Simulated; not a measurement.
# Pd4Er4Ge8, r2SCAN: a self-consistent calculation at fixed positions

Program: an electronic-structure code (development build), plane waves with its own PAW datasets. The cell is a known structure type with other elements put in, at an estimated volume. It was generated, and needn't be a real material.

## Input

Lengths are in Å, energies in eV and positions fractional. Keys for the starting density, mixing and convergence are left out.

```yaml
crystal:
  lattice:
    - [0.0, 0.0, 8.565084]
    - [4.225191, 0.0, 0.0]
    - [2.112596, 8.009372, -4.282542]
  atoms:
    - { symbol: Pd, position: [0.4006, 0.3534, 0.2932] }
    - { symbol: Pd, position: [0.1074, 0.6466, 0.7068] }
    - { symbol: Pd, position: [0.5994, 0.6466, 0.7068] }
    - { symbol: Pd, position: [0.8926, 0.3534, 0.2932] }
    - { symbol: Er, position: [0.6866, 0.8134, 0.3732] }
    - { symbol: Er, position: [0.3134, 0.1866, 0.6268] }
    - { symbol: Ge, position: [0.5848, 0.4152, 0.1696] }
    - { symbol: Ge, position: [0.4152, 0.5848, 0.8304] }
    - { symbol: Ge, position: [0.0753, 0.4247, 0.1506] }
    - { symbol: Ge, position: [0.9247, 0.5753, 0.8494] }
    - { symbol: Er, position: [0.2595, 0.0, 0.0] }
    - { symbol: Er, position: [0.7405, 0.0, 0.0] }
    - { symbol: Ge, position: [0.6324, 0.2091, 0.5818] }
    - { symbol: Ge, position: [0.0506, 0.7909, 0.4182] }
    - { symbol: Ge, position: [0.3676, 0.7909, 0.4182] }
    - { symbol: Ge, position: [0.9494, 0.2091, 0.5818] }
kpoints:
  mp_grid: { grid: [3, 5, 3], shift: [0.0, 0.0, 0.5] }
magnetization:
  spin_polarized: false
scf:
  occupations: { method: fermi_dirac, width: 0.027 }
hamiltonian:
  pseudopotentials: { kind: paw }
  xc: r2scan
basis:
  ecutwfc: 500
```

## Result

- Free energy: -110761.6027 eV per cell, -6922.6002 eV per atom (its zero depends on the PAW datasets)
- Energy extrapolated to zero smearing: -110761.4694 eV per cell
- Valence electrons: 272
- k-points at the start of the run: 23 (the crystal's symmetry wasn't imposed)
- Spin: not polarised

Electrons near each atom are the smooth valence density's integral over a sphere (radii in Å: Pd 1.40, Er 1.40, Ge 1.40). The spheres may overlap, only waves up to 11 Å⁻¹ are summed, and the values aren't ionic charges.

| Atom | Electrons |
|---|---|
| Pd 1 | 17.82 |
| Pd 2 | 17.82 |
| Pd 3 | 17.82 |
| Pd 4 | 17.82 |
| Er 5 | 20.19 |
| Er 6 | 20.19 |
| Ge 7 | 13.50 |
| Ge 8 | 13.50 |
| Ge 9 | 13.09 |
| Ge 10 | 13.09 |
| Er 11 | 19.89 |
| Er 12 | 19.89 |
| Ge 13 | 13.21 |
| Ge 14 | 13.21 |
| Ge 15 | 13.21 |
| Ge 16 | 13.21 |

Long-wave Fourier components of the smooth valence density, as its integral over the cell times exp(-iG·r), in electrons:

| h k l | d, Å | Re | Im |
|---|---|---|---|
| 0 0 1 | 8.009 | -23.4 | 0.00 |
| 1 0 0 | 7.553 | -11.3 | 0.00 |
| 1 0 -1 | 7.553 | -11.3 | 0.00 |
| 1 0 1 | 4.531 | 19.1 | 0.01 |
| 1 0 -2 | 4.531 | 19.1 | 0.00 |
| 2 0 -1 | 4.282 | -30.0 | 0.01 |
| 0 1 1 | 4.085 | -14.6 | 0.00 |
| 0 1 0 | 4.085 | -14.6 | 0.00 |
| 0 0 2 | 4.005 | -10.8 | 0.00 |
| 1 1 0 | 3.789 | -10.0 | -0.01 |
| 1 -1 -1 | 3.789 | -10.0 | -0.01 |
| 2 0 0 | 3.777 | -2.64 | -0.01 |
| 2 0 -2 | 3.777 | -2.64 | -0.01 |
| 1 1 1 | 3.425 | -2.03 | -0.01 |

This state isn't known to be the ground state.
